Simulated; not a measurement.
# N2Ti2I2, HSE06: a self-consistent calculation at fixed positions

Program: an electronic-structure code (development build), plane waves with its own PAW datasets. The cell matches entry 1537488 of the Crystallography Open Database, at 1.029 times its volume per atom.

## Input

Lengths are in Å, energies in eV and positions fractional. Keys for the starting density, mixing and convergence are left out.

```yaml
crystal:
  lattice:
    - [3.979222, 0.0, 0.0]
    - [0.0, 3.549091, 0.0]
    - [0.0, 0.0, 9.041851]
  atoms:
    - { symbol: "N", position: [0.0, 0.0, 0.97] }
    - { symbol: "N", position: [0.5, 0.5, 0.03] }
    - { symbol: Ti, position: [0.0, 0.5, 0.08], spin: 1.0 }
    - { symbol: Ti, position: [0.5, 0.0, 0.92], spin: 1.0 }
    - { symbol: I, position: [0.0, 0.0, 0.315] }
    - { symbol: I, position: [0.5, 0.5, 0.685] }
kpoints:
  mp_grid: { grid: [3, 3, 1], shift: [0, 0, 0] }
magnetization:
  spin_polarized: true
scf:
  occupations: { method: cold, width: 0.0629 }
hamiltonian:
  pseudopotentials: { kind: paw }
  xc: hse06
basis:
  ecutwfc: 420
```

## Result

The hybrid ran on the mesh above. Its free energy and density were then corrected to a 5×5×2 mesh, by adding the change that a PBE run showed between the two meshes.

- Free energy: -20808.4117 eV per cell, -3468.0686 eV per atom (its zero depends on the PAW datasets)
- Valence electrons: 68
- k-points at the start of the run: 4
- Spin: collinear, with every site's spin moment under 0.01 μB

Electrons near each atom are the smooth valence density's integral over a sphere (radii in Å: N 1.02, Ti 1.40, I 1.40). The spheres may overlap, only waves up to 11 Å⁻¹ are summed, and the values aren't ionic charges.

| Atom | Electrons |
|---|---|
| N 1 | 5.00 |
| N 2 | 5.00 |
| Ti 3 | 11.34 |
| Ti 4 | 11.34 |
| I 5 | 15.17 |
| I 6 | 15.17 |

Long-wave Fourier components of the smooth valence density, as its integral over the cell times exp(-iG·r), in electrons:

| h k l | d, Å | Re | Im |
|---|---|---|---|
| 0 0 1 | 9.042 | 16.3 | 0.00 |
| 0 0 2 | 4.521 | -0.33 | 0.00 |
| 1 0 1 | 3.642 | 0.00 | -27.9 |
| 1 0 -1 | 3.642 | 0.00 | 27.9 |
| 0 1 1 | 3.304 | 0.00 | -11.4 |
| 0 1 -1 | 3.304 | 0.00 | 11.4 |
| 0 0 3 | 3.014 | 26.0 | 0.00 |
| 1 0 2 | 2.987 | 0.00 | 5.11 |
| 1 0 -2 | 2.987 | 0.00 | -5.11 |
| 0 1 2 | 2.792 | 0.00 | 27.6 |
| 0 1 -2 | 2.792 | 0.00 | -27.6 |
| 1 1 0 | 2.649 | 11.4 | 0.00 |
| 1 -1 0 | 2.649 | 11.4 | 0.00 |
| 1 1 1 | 2.542 | -11.8 | 0.00 |

This state isn't known to be the ground state. A hybrid can settle in a wrong state on a partly filled d or f shell, so these values are doubtful.
